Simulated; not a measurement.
# Ca2Hg4, PBE: a self-consistent calculation at fixed positions

Program: an electronic-structure code (development build), plane waves with its own PAW datasets. The cell is a known structure type with other elements put in, at an estimated volume. It was generated, and needn't be a real material.

## Input

Lengths are in Å, energies in eV and positions fractional. Keys for the starting density, mixing and convergence are left out.

```yaml
crystal:
  lattice:
    - [6.180251, 0.0, 0.0]
    - [0.0, 6.368431, 0.0]
    - [0.0, 0.0, 4.159784]
  atoms:
    - { symbol: Ca, position: [0.0, 0.0, 0.0] }
    - { symbol: Ca, position: [0.5, 0.5, 0.5] }
    - { symbol: Hg, position: [0.275, 0.325, 0.0] }
    - { symbol: Hg, position: [0.725, 0.675, 0.0] }
    - { symbol: Hg, position: [0.775, 0.175, 0.5] }
    - { symbol: Hg, position: [0.225, 0.825, 0.5] }
kpoints:
  mp_grid: { grid: [3, 3, 4], shift: [0.0, 0.0, 0.0] }
magnetization:
  spin_polarized: false
scf:
  occupations: { method: gaussian, width: 0.1614 }
  lower_state_search: "off"
hamiltonian:
  pseudopotentials: { kind: paw }
  xc: pbe
basis:
  ecutwfc: 420
```

## Result

- Free energy: -58885.5111 eV per cell, -9814.2519 eV per atom (its zero depends on the PAW datasets)
- Energy extrapolated to zero smearing: -58885.4858 eV per cell
- Valence electrons: 100
- k-points at the start of the run: 12
- Spin: not polarised

Electrons near each atom are the smooth valence density's integral over a sphere (radii in Å: Ca 1.40, Hg 1.40). The spheres may overlap, only waves up to 11 Å⁻¹ are summed, and the values aren't ionic charges.

| Atom | Electrons |
|---|---|
| Ca 1 | 8.83 |
| Ca 2 | 8.83 |
| Hg 3 | 18.66 |
| Hg 4 | 18.66 |
| Hg 5 | 18.66 |
| Hg 6 | 18.66 |

Long-wave Fourier components of the smooth valence density, as its integral over the cell times exp(-iG·r), in electrons:

| h k l | d, Å | Re | Im |
|---|---|---|---|
| 1 1 0 | 4.435 | 19.0 | 0.00 |
| 1 -1 0 | 4.435 | 19.0 | 0.00 |
| 0 1 1 | 3.483 | -12.8 | 0.00 |
| 0 1 -1 | 3.483 | -12.8 | 0.00 |
| 1 0 1 | 3.451 | 3.70 | 0.00 |
| 1 0 -1 | 3.451 | 3.70 | 0.00 |
| 0 2 0 | 3.184 | -19.0 | 0.00 |
| 2 0 0 | 3.090 | -37.0 | 0.00 |
| 1 1 1 | 3.034 | -44.4 | 0.00 |
| 1 1 -1 | 3.034 | -44.4 | 0.00 |
| 1 -1 1 | 3.034 | 44.4 | 0.00 |
| 1 -1 -1 | 3.034 | 44.4 | 0.00 |
| 1 2 0 | 2.831 | 37.8 | 0.00 |
| 1 -2 0 | 2.831 | -37.8 | 0.00 |

This state isn't known to be the ground state.
